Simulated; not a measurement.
# Li2Mn4O8, r2SCAN: a self-consistent calculation at fixed positions

Program: an electronic-structure code (development build), plane waves with its own PAW datasets. The cell matches entry 1514033 of the Crystallography Open Database, at 1.016 times its volume per atom.

## Input

Lengths are in Å, energies in eV and positions fractional. Keys for the starting density, mixing and convergence are left out.

```yaml
crystal:
  lattice:
    - [0.0, 4.145006, 4.145006]
    - [4.145006, 0.0, 4.145006]
    - [4.145006, 4.145006, 0.0]
  atoms:
    - { symbol: Li, position: [0.125, 0.125, 0.125] }
    - { symbol: Li, position: [0.875, 0.875, 0.875] }
    - { symbol: Mn, position: [0.5, 0.5, 0.5] }
    - { symbol: Mn, position: [0.0, 0.5, 0.5] }
    - { symbol: Mn, position: [0.5, 0.5, 0.0] }
    - { symbol: Mn, position: [0.5, 0.0, 0.5] }
    - { symbol: O, position: [0.2629, 0.2629, 0.2629] }
    - { symbol: O, position: [0.2887, 0.7371, 0.7371] }
    - { symbol: O, position: [0.2629, 0.2629, 0.7113] }
    - { symbol: O, position: [0.7371, 0.2887, 0.7371] }
    - { symbol: O, position: [0.7113, 0.2629, 0.2629] }
    - { symbol: O, position: [0.7371, 0.7371, 0.7371] }
    - { symbol: O, position: [0.2629, 0.7113, 0.2629] }
    - { symbol: O, position: [0.7371, 0.7371, 0.2887] }
kpoints:
  mp_grid: { grid: [4, 4, 4], shift: [0.0, 0.0, 0.0] }
magnetization:
  spin_polarized: false
scf:
  occupations: { method: fermi_dirac }
  lower_state_search: "off"
hamiltonian:
  pseudopotentials: { kind: paw }
  xc: r2scan
basis:
  ecutwfc: 500
```

## Result

- Free energy: -20576.1509 eV per cell, -1469.7251 eV per atom (its zero depends on the PAW datasets)
- Energy extrapolated to zero smearing: -20575.7293 eV per cell
- Valence electrons: 114
- k-points at the start of the run: 8
- Spin: not polarised

Electrons near each atom are the smooth valence density's integral over a sphere (radii in Å: Li 1.40, Mn 1.40, O 0.95). The spheres may overlap, only waves up to 11 Å⁻¹ are summed, and the values aren't ionic charges.

| Atom | Electrons |
|---|---|
| Li 1 | 3.44 |
| Li 2 | 3.44 |
| Mn 3 | 15.31 |
| Mn 4 | 15.31 |
| Mn 5 | 15.31 |
| Mn 6 | 15.31 |
| O 7 | 5.70 |
| O 8 | 5.70 |
| O 9 | 5.70 |
| O 10 | 5.70 |
| O 11 | 5.70 |
| O 12 | 5.70 |
| O 13 | 5.70 |
| O 14 | 5.70 |

Long-wave Fourier components of the smooth valence density, as its integral over the cell times exp(-iG·r), in electrons:

| h k l | d, Å | Re | Im |
|---|---|---|---|
| 0 0 1 | 4.786 | -27.0 | 0.00 |
| 0 1 0 | 4.786 | -27.0 | 0.00 |
| 1 0 0 | 4.786 | -27.0 | 0.00 |
| 1 1 1 | 4.786 | 27.0 | 0.00 |
| 0 1 -1 | 2.931 | 4.63 | 0.00 |
| 1 0 -1 | 2.931 | 4.63 | 0.00 |
| 1 1 2 | 2.931 | -4.63 | 0.00 |
| 1 -1 0 | 2.931 | 4.63 | 0.00 |
| 1 2 1 | 2.931 | -4.63 | 0.00 |
| 2 1 1 | 2.931 | -4.63 | 0.00 |
| 0 1 2 | 2.499 | -19.3 | 0.00 |
| 0 2 1 | 2.499 | -19.3 | 0.00 |
| 1 0 2 | 2.499 | -19.3 | 0.00 |
| 1 -1 1 | 2.499 | 19.3 | 0.00 |

This state isn't known to be the ground state.
